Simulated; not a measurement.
# O8Hg2Co2, a composed functional: a self-consistent calculation at fixed positions

Program: an electronic-structure code (development build), plane waves with its own PAW datasets. The cell is a known structure type with other elements put in, at an estimated volume. It was generated, and needn't be a real material.

## Input

Lengths are in Å, energies in eV and positions fractional. Keys for the starting density, mixing and convergence are left out.

```yaml
crystal:
  lattice:
    - [6.28969156, 0.0, 0.0]
    - [0.0, 4.60745042, 0.0]
    - [0.0, 0.0, 4.66183374]
  atoms:
    - { symbol: O, position: [0.0, 0.667, 0.4164] }
    - { symbol: O, position: [0.5, 0.333, 0.9164] }
    - { symbol: Hg, position: [0.0, 0.85409, 0.0] }
    - { symbol: Hg, position: [0.5, 0.14591, 0.5] }
    - { symbol: O, position: [0.0, 0.2996, 0.8072] }
    - { symbol: O, position: [0.5, 0.7004, 0.3072] }
    - { symbol: Co, position: [0.0, 0.34047, 0.4806] }
    - { symbol: Co, position: [0.5, 0.65953, 0.9806] }
    - { symbol: O, position: [0.6924, 0.8096, 0.8338] }
    - { symbol: O, position: [0.8076, 0.1904, 0.3338] }
    - { symbol: O, position: [0.3076, 0.8096, 0.8338] }
    - { symbol: O, position: [0.1924, 0.1904, 0.3338] }
kpoints:
  mp_grid: { grid: [3, 4, 4], shift: [0.0, 0.0, 0.0] }
magnetization:
  spin_polarized: false
scf:
  occupations: { method: fermi_dirac, width: 0.0153 }
  lower_state_search: "off"
hamiltonian:
  pseudopotentials: { kind: paw }
  xc: { exchange: pbe, correlation: lyp }
basis:
  ecutwfc: 420
```

## Result

- Free energy: -42375.1302 eV per cell, -3531.2608 eV per atom (its zero depends on the PAW datasets)
- Energy extrapolated to zero smearing: -42375.1251 eV per cell
- Valence electrons: 122
- k-points at the start of the run: 18
- Spin: not polarised

Electrons near each atom are the smooth valence density's integral over a sphere (radii in Å: O 0.95, Hg 1.40, Co 1.39). The spheres may overlap, only waves up to 11 Å⁻¹ are summed, and the values aren't ionic charges.

| Atom | Electrons |
|---|---|
| O 1 | 5.83 |
| O 2 | 5.83 |
| Hg 3 | 18.72 |
| Hg 4 | 18.72 |
| O 5 | 5.81 |
| O 6 | 5.81 |
| Co 7 | 21.62 |
| Co 8 | 21.62 |
| O 9 | 5.83 |
| O 10 | 5.83 |
| O 11 | 5.83 |
| O 12 | 5.83 |

Long-wave Fourier components of the smooth valence density, as its integral over the cell times exp(-iG·r), in electrons:

| h k l | d, Å | Re | Im |
|---|---|---|---|
| 0 1 0 | 4.607 | 3.08 | 0.00 |
| 1 0 1 | 3.745 | -6.51 | -5.05 |
| 1 0 -1 | 3.745 | -6.51 | 5.05 |
| 1 1 0 | 3.717 | 0.00 | -7.20 |
| 1 -1 0 | 3.717 | 0.00 | 7.20 |
| 0 1 1 | 3.277 | -5.29 | 41.1 |
| 0 1 -1 | 3.277 | 5.29 | 41.1 |
| 2 0 0 | 3.145 | 55.4 | 0.00 |
| 1 1 1 | 2.906 | 29.4 | -0.75 |
| 1 1 -1 | 2.906 | 29.4 | 0.75 |
| 1 -1 1 | 2.906 | 29.4 | -0.75 |
| 1 -1 -1 | 2.906 | 29.4 | 0.75 |
| 2 1 0 | 2.598 | -9.74 | 0.00 |
| 2 -1 0 | 2.598 | -9.74 | 0.00 |

This state isn't known to be the ground state.
